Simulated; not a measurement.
# Ir2F12Ba2, r2SCAN: a self-consistent calculation at fixed positions

Program: an electronic-structure code (development build), plane waves with its own PAW datasets. The cell is a slab in vacuum. It was generated, and needn't be a real material.

## Input

Lengths are in Å, energies in eV and positions fractional. Keys for the starting density, mixing and convergence are left out.

```yaml
crystal:
  lattice:
    - [4.971583, 0.0, 0.0]
    - [-0.663359, 4.941798, 0.0]
    - [0.0, 0.0, 20.033324]
  atoms:
    - { symbol: Ir, position: [0.883515, 0.888465, 0.201786] }
    - { symbol: Ir, position: [0.706961, 0.752219, 0.455483] }
    - { symbol: F, position: [0.919348, 0.196818, 0.04018] }
    - { symbol: F, position: [0.763427, 0.073193, 0.287691] }
    - { symbol: F, position: [0.324416, 0.929993, 0.020099] }
    - { symbol: F, position: [0.13465, 0.786718, 0.266043] }
    - { symbol: F, position: [0.138017, 0.224505, 0.186659] }
    - { symbol: F, position: [0.923253, 0.047149, 0.427526] }
    - { symbol: F, position: [0.96742, 0.698001, 0.117695] }
    - { symbol: F, position: [0.826451, 0.569442, 0.374952] }
    - { symbol: F, position: [0.586973, 0.982545, 0.149425] }
    - { symbol: F, position: [0.419269, 0.840975, 0.397226] }
    - { symbol: F, position: [0.620455, 0.530144, 0.220133] }
    - { symbol: F, position: [0.479194, 0.416264, 0.458869] }
    - { symbol: Ba, position: [0.433835, 0.441596, 0.084679] }
    - { symbol: Ba, position: [0.282248, 0.304608, 0.327251] }
kpoints:
  mp_grid: { grid: [4, 4, 1], shift: [0.5, 0.5, 0.0] }
magnetization:
  spin_polarized: false
scf:
  occupations: { method: fermi_dirac }
  lower_state_search: "off"
hamiltonian:
  pseudopotentials: { kind: paw }
  xc: r2scan
basis:
  ecutwfc: 500
```

## Result

- Free energy: -45543.5629 eV per cell, -2846.4727 eV per atom (its zero depends on the PAW datasets)
- Energy extrapolated to zero smearing: -45543.2926 eV per cell
- Valence electrons: 138
- k-points at the start of the run: 8
- Spin: not polarised

Electrons near each atom are the smooth valence density's integral over a sphere (radii in Å: Ir 1.40, F 0.96, Ba 1.40). The spheres may overlap, only waves up to 11 Å⁻¹ are summed, and the values aren't ionic charges.

| Atom | Electrons |
|---|---|
| Ir 1 | 16.12 |
| Ir 2 | 16.37 |
| F 3 | 6.54 |
| F 4 | 6.70 |
| F 5 | 6.54 |
| F 6 | 6.76 |
| F 7 | 6.72 |
| F 8 | 6.83 |
| F 9 | 6.68 |
| F 10 | 6.68 |
| F 11 | 6.72 |
| F 12 | 6.70 |
| F 13 | 6.68 |
| F 14 | 6.78 |
| Ba 15 | 7.26 |
| Ba 16 | 7.25 |

Long-wave Fourier components of the smooth valence density, as its integral over the cell times exp(-iG·r), in electrons:

| h k l | d, Å | Re | Im |
|---|---|---|---|
| 0 0 1 | 20.033 | -5.96 | -87.9 |
| 0 0 2 | 10.017 | -0.94 | 0.04 |
| 0 0 3 | 6.678 | -15.8 | -26.0 |
| 0 0 4 | 5.008 | 6.59 | 25.8 |
| 0 1 0 | 4.942 | 15.0 | 18.4 |
| 1 0 0 | 4.927 | 3.86 | 21.0 |
| 0 1 1 | 4.798 | 19.4 | -22.1 |
| 0 1 -1 | 4.798 | -3.21 | -0.11 |
| 1 0 1 | 4.785 | 23.4 | -23.0 |
| 1 0 -1 | 4.785 | -3.75 | -5.30 |
| 0 1 2 | 4.432 | -9.26 | -3.62 |
| 0 1 -2 | 4.432 | -1.61 | 5.56 |
| 1 0 2 | 4.421 | -17.9 | -7.47 |
| 1 0 -2 | 4.421 | -11.9 | 8.01 |

This state isn't known to be the ground state.
